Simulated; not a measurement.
# NbPd3, PBE: a self-consistent calculation at fixed positions

Program: an electronic-structure code (development build), plane waves with its own PAW datasets. The cell is strained, with displaced atoms. It was generated, and needn't be a real material.

## Input

Lengths are in Å, energies in eV and positions fractional. Keys for the starting density, mixing and convergence are left out.

```yaml
crystal:
  lattice:
    - [0.000873, 3.916619, 0.028133]
    - [3.920964, 0.000873, -0.018251]
    - [1.979458, 1.930169, -3.981712]
  atoms:
    - { symbol: Nb, position: [0.012878, 0.040974, 0.976785] }
    - { symbol: Pd, position: [0.645281, 0.252876, 0.499431] }
    - { symbol: Pd, position: [0.285218, 0.793286, 0.509238] }
    - { symbol: Pd, position: [0.505396, 0.459297, 0.99329] }
kpoints:
  mp_grid: { grid: [5, 5, 5], shift: [0.5, 0.5, 0.5] }
magnetization:
  spin_polarized: false
scf:
  occupations: { method: gaussian, width: 0.0771 }
  lower_state_search: "off"
hamiltonian:
  pseudopotentials: { kind: paw }
  xc: pbe
basis:
  ecutwfc: 420
```

## Result

- Free energy: -25470.4022 eV per cell, -6367.6006 eV per atom (its zero depends on the PAW datasets)
- Energy extrapolated to zero smearing: -25470.3978 eV per cell
- Valence electrons: 67
- k-points at the start of the run: 63
- Spin: not polarised

Electrons near each atom are the smooth valence density's integral over a sphere (radii in Å: Nb 1.40, Pd 1.40). The spheres may overlap, only waves up to 11 Å⁻¹ are summed, and the values aren't ionic charges.

| Atom | Electrons |
|---|---|
| Nb 1 | 11.40 |
| Pd 2 | 17.79 |
| Pd 3 | 17.75 |
| Pd 4 | 17.62 |

Long-wave Fourier components of the smooth valence density, as its integral over the cell times exp(-iG·r), in electrons:

| h k l | d, Å | Re | Im |
|---|---|---|---|
| 0 0 1 | 3.986 | -5.31 | 2.64 |
| 1 0 0 | 3.535 | -16.0 | -2.62 |
| 0 1 1 | 3.531 | -8.64 | -4.04 |
| 0 1 0 | 3.506 | -1.72 | -5.80 |
| 1 0 1 | 3.495 | 6.38 | 2.65 |
| 1 1 1 | 2.772 | -1.46 | 0.83 |
| 1 -1 0 | 2.770 | -2.88 | -9.40 |
| 1 -1 -1 | 2.293 | 28.8 | 3.74 |
| 1 1 0 | 2.279 | 27.7 | 1.51 |
| 1 1 2 | 2.272 | 27.2 | 2.69 |
| 1 -1 1 | 2.257 | 28.3 | 4.71 |
| 1 0 -1 | 2.214 | 2.36 | 1.29 |
| 0 1 2 | 2.209 | -0.47 | -3.36 |
| 0 1 -1 | 2.190 | -5.81 | -3.38 |

This state isn't known to be the ground state.
